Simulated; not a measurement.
# Ni3O6H6, r2SCAN: a self-consistent calculation at fixed positions

Program: an electronic-structure code (development build), plane waves with its own PAW datasets. The cell is a slab in vacuum. It was generated, and needn't be a real material.

## Input

Lengths are in Å, energies in eV and positions fractional. Keys for the starting density, mixing and convergence are left out.

```yaml
crystal:
  lattice:
    - [3.012746, 0.0, 0.0]
    - [0.13051, -4.504237, 0.0]
    - [0.0, 0.0, 24.20673873]
  atoms:
    - { symbol: Ni, position: [0.74208, 0.001534, 0.39132207] }
    - { symbol: Ni, position: [0.267161, 0.0033, 0.49946489] }
    - { symbol: Ni, position: [0.766681, 0.015586, 0.61064716] }
    - { symbol: O, position: [0.250622, 0.227837, 0.3560465] }
    - { symbol: O, position: [0.753735, 0.224326, 0.4598058] }
    - { symbol: O, position: [0.28647, 0.230462, 0.5743737] }
    - { symbol: O, position: [0.285551, 0.77385, 0.42825981] }
    - { symbol: O, position: [0.759166, 0.793273, 0.53591106] }
    - { symbol: O, position: [0.270089, 0.779507, 0.6466896] }
    - { symbol: H, position: [0.240631, 0.471673, 0.35114189] }
    - { symbol: H, position: [0.747389, 0.459675, 0.46161339] }
    - { symbol: H, position: [0.255159, 0.476871, 0.57284511] }
    - { symbol: H, position: [0.250043, 0.558438, 0.42559456] }
    - { symbol: H, position: [0.759595, 0.562788, 0.53508587] }
    - { symbol: H, position: [0.270733, 0.562349, 0.64885811] }
kpoints:
  mp_grid: { grid: [6, 4, 1], shift: [0.0, 0.5, 0.0] }
magnetization:
  spin_polarized: false
scf:
  occupations: { method: fermi_dirac }
  lower_state_search: "off"
hamiltonian:
  pseudopotentials: { kind: paw }
  xc: r2scan
efield:
  axis: 3
  dipole_correction: true
  amplitude: -0.075
basis:
  ecutwfc: 500
```

## Result

- Free energy: -21036.8819 eV per cell, -1402.4588 eV per atom (its zero depends on the PAW datasets)
- Energy extrapolated to zero smearing: -21036.6686 eV per cell
- Valence electrons: 96
- k-points at the start of the run: 12
- Spin: not polarised

Electrons near each atom are the smooth valence density's integral over a sphere (radii in Å: Ni 1.38, O 0.95, H 0.66). The spheres may overlap, only waves up to 11 Å⁻¹ are summed, and the values aren't ionic charges.

| Atom | Electrons |
|---|---|
| Ni 1 | 17.86 |
| Ni 2 | 17.96 |
| Ni 3 | 17.74 |
| O 4 | 5.69 |
| O 5 | 5.82 |
| O 6 | 5.76 |
| O 7 | 5.88 |
| O 8 | 5.83 |
| O 9 | 5.80 |
| H 10 | 0.76 |
| H 11 | 0.86 |
| H 12 | 0.76 |
| H 13 | 1.02 |
| H 14 | 0.90 |
| H 15 | 1.02 |

Long-wave Fourier components of the smooth valence density, as its integral over the cell times exp(-iG·r), in electrons:

| h k l | d, Å | Re | Im |
|---|---|---|---|
| 0 0 1 | 24.207 | -80.0 | 0.09 |
| 0 0 2 | 12.103 | 41.2 | 0.29 |
| 0 0 3 | 8.069 | -1.08 | -1.10 |
| 0 0 4 | 6.052 | -21.1 | 1.82 |
| 0 0 5 | 4.841 | 19.5 | -1.87 |
| 0 1 0 | 4.504 | 48.2 | -1.78 |
| 0 1 1 | 4.428 | -46.4 | 1.80 |
| 0 1 -1 | 4.428 | -35.0 | 1.09 |
| 0 1 2 | 4.221 | 27.6 | -0.80 |
| 0 1 -2 | 4.221 | 16.4 | -0.21 |
| 0 0 6 | 4.035 | -2.34 | 1.13 |
| 0 1 3 | 3.933 | -0.58 | -1.01 |
| 0 1 -3 | 3.933 | -1.59 | -0.57 |
| 0 1 4 | 3.613 | -19.3 | 2.75 |

This state isn't known to be the ground state.
